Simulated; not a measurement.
# O4Na2Tl2Ag4Y2In2, r2SCAN: a self-consistent calculation at fixed positions

Program: an electronic-structure code (development build), plane waves with its own PAW datasets. The cell is a stack of two films. It was generated, and needn't be a real material.

## Input

Lengths are in Å, energies in eV and positions fractional. Keys for the starting density, mixing and convergence are left out.

```yaml
crystal:
  lattice:
    - [4.191536, -0.008571, -0.001119]
    - [2.088343, 3.561535, -0.002376]
    - [-0.005218, -0.009776, 19.285428]
  atoms:
    - { symbol: O, position: [0.714243, 0.043073, 0.022196] }
    - { symbol: O, position: [0.343551, 0.72093, 0.209817] }
    - { symbol: O, position: [0.988179, 0.409289, 0.12209] }
    - { symbol: O, position: [0.691399, 0.038801, 0.30985] }
    - { symbol: Na, position: [0.723764, 0.067008, 0.167245] }
    - { symbol: Na, position: [0.338245, 0.728792, 0.35635] }
    - { symbol: Tl, position: [0.371448, 0.729924, 0.068427] }
    - { symbol: Tl, position: [0.003867, 0.420299, 0.266786] }
    - { symbol: Ag, position: [0.244476, 0.30372, 0.423971] }
    - { symbol: Ag, position: [0.580764, 0.645664, 0.721372] }
    - { symbol: Ag, position: [0.883962, 0.001631, 0.576827] }
    - { symbol: Ag, position: [0.236424, 0.316794, 0.874293] }
    - { symbol: "Y", position: [0.538599, 0.658321, 0.501086] }
    - { symbol: "Y", position: [0.903253, 0.994483, 0.797351] }
    - { symbol: In, position: [0.226085, 0.360152, 0.647449] }
    - { symbol: In, position: [0.580002, 0.640217, 0.943384] }
kpoints:
  mp_grid: { grid: [5, 5, 1], shift: [0.0, 0.5, 0.0] }
magnetization:
  spin_polarized: false
scf:
  occupations: { method: fermi_dirac, width: 0.0929 }
  lower_state_search: "off"
hamiltonian:
  pseudopotentials: { kind: paw }
  xc: r2scan
basis:
  ecutwfc: 500
```

## Result

- Free energy: -77519.8173 eV per cell, -4844.9886 eV per atom (its zero depends on the PAW datasets)
- Energy extrapolated to zero smearing: -77519.7184 eV per cell
- Valence electrons: 192
- k-points at the start of the run: 13
- Spin: not polarised

Electrons near each atom are the smooth valence density's integral over a sphere (radii in Å: O 0.95, Na 1.40, Tl 1.40, Ag 1.40, Y 1.40, In 1.40). The spheres may overlap, only waves up to 11 Å⁻¹ are summed, and the values aren't ionic charges.

| Atom | Electrons |
|---|---|
| O 1 | 5.45 |
| O 2 | 5.47 |
| O 3 | 5.47 |
| O 4 | 5.49 |
| Na 5 | 8.42 |
| Na 6 | 8.61 |
| Tl 7 | 11.16 |
| Tl 8 | 11.10 |
| Ag 9 | 18.26 |
| Ag 10 | 18.31 |
| Ag 11 | 18.33 |
| Ag 12 | 18.32 |
| Y 13 | 8.96 |
| Y 14 | 8.94 |
| In 15 | 11.58 |
| In 16 | 11.50 |

Long-wave Fourier components of the smooth valence density, as its integral over the cell times exp(-iG·r), in electrons:

| h k l | d, Å | Re | Im |
|---|---|---|---|
| 0 0 1 | 19.285 | -8.06 | 7.87 |
| 0 0 2 | 9.643 | -2.70 | 1.28 |
| 0 0 3 | 6.428 | 0.26 | 2.20 |
| 0 0 4 | 4.821 | -11.9 | 3.78 |
| 0 0 5 | 3.857 | -5.03 | -2.41 |
| 1 0 0 | 3.620 | -10.3 | -10.8 |
| 1 1 0 | 3.607 | -5.11 | -1.59 |
| 0 1 0 | 3.566 | -11.1 | -1.86 |
| 1 0 1 | 3.558 | -14.4 | 1.68 |
| 1 0 -1 | 3.558 | -3.27 | 10.0 |
| 1 1 -1 | 3.546 | -2.79 | -7.97 |
| 1 1 1 | 3.545 | 3.80 | -8.56 |
| 0 1 -1 | 3.507 | -3.06 | 9.47 |
| 0 1 1 | 3.506 | -5.27 | 3.07 |

This state isn't known to be the ground state.
